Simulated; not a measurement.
# Ru4Si3Lu2, r2SCAN: a self-consistent calculation at fixed positions

Program: an electronic-structure code (development build), plane waves with its own PAW datasets. The cell is a crystal's, with a point defect. It was generated, and needn't be a real material.

## Input

Lengths are in Å, energies in eV and positions fractional. Keys for the starting density, mixing and convergence are left out.

```yaml
crystal:
  lattice:
    - [-1.909845, 1.951841, 4.741161]
    - [4.136877, 0.04866, 0.110447]
    - [2.007165, 6.120659, -4.810185]
  atoms:
    - { symbol: Ru, position: [0.121932, 0.281086, 0.622405] }
    - { symbol: Ru, position: [0.622211, 0.247377, 0.128699] }
    - { symbol: Ru, position: [0.36484, 0.730426, 0.873172] }
    - { symbol: Ru, position: [0.889109, 0.752002, 0.378338] }
    - { symbol: Si, position: [0.067672, 0.382669, 0.31126] }
    - { symbol: Si, position: [0.564761, 0.364765, 0.815058] }
    - { symbol: Si, position: [0.930089, 0.630711, 0.681354] }
    - { symbol: Lu, position: [0.990116, 0.995357, 0.996675] }
    - { symbol: Lu, position: [0.502679, 0.998702, 0.498138] }
kpoints:
  mp_grid: { grid: [4, 5, 3], shift: [0.0, 0.5, 0.5] }
magnetization:
  spin_polarized: false
scf:
  occupations: { method: cold, width: 0.0321 }
  lower_state_search: "off"
hamiltonian:
  pseudopotentials: { kind: paw }
  xc: r2scan
basis:
  ecutwfc: 500
```

## Result

- Free energy: -54971.3611 eV per cell, -6107.9290 eV per atom (its zero depends on the PAW datasets)
- Energy extrapolated to zero smearing: -54971.3602 eV per cell
- Valence electrons: 126
- k-points at the start of the run: 31
- Spin: not polarised

Electrons near each atom are the smooth valence density's integral over a sphere (radii in Å: Ru 1.40, Si 1.40, Lu 1.40). The spheres may overlap, only waves up to 11 Å⁻¹ are summed, and the values aren't ionic charges.

| Atom | Electrons |
|---|---|
| Ru 1 | 15.56 |
| Ru 2 | 15.18 |
| Ru 3 | 15.35 |
| Ru 4 | 15.41 |
| Si 5 | 3.87 |
| Si 6 | 4.00 |
| Si 7 | 4.19 |
| Lu 8 | 22.76 |
| Lu 9 | 22.77 |

Long-wave Fourier components of the smooth valence density, as its integral over the cell times exp(-iG·r), in electrons:

| h k l | d, Å | Re | Im |
|---|---|---|---|
| 0 0 1 | 7.490 | -2.05 | 3.10 |
| 1 0 0 | 4.975 | 3.67 | 1.30 |
| 1 0 -1 | 4.808 | -10.1 | 2.39 |
| 0 1 0 | 3.874 | 31.6 | -0.36 |
| 0 0 2 | 3.745 | 34.8 | 2.39 |
| 1 -1 -1 | 3.722 | 38.4 | -1.45 |
| 1 0 1 | 3.697 | 33.5 | 0.37 |
| 0 1 1 | 3.675 | -0.55 | -3.88 |
| 1 -1 0 | 3.541 | -2.65 | 0.91 |
| 1 0 -2 | 3.497 | -1.53 | 0.65 |
| 0 1 -1 | 3.246 | 2.35 | 2.79 |
| 1 -1 -2 | 3.158 | 0.60 | -0.28 |
| 0 1 2 | 2.923 | -0.78 | 2.71 |
| 1 -1 1 | 2.852 | -0.54 | 0.17 |

This state isn't known to be the ground state.
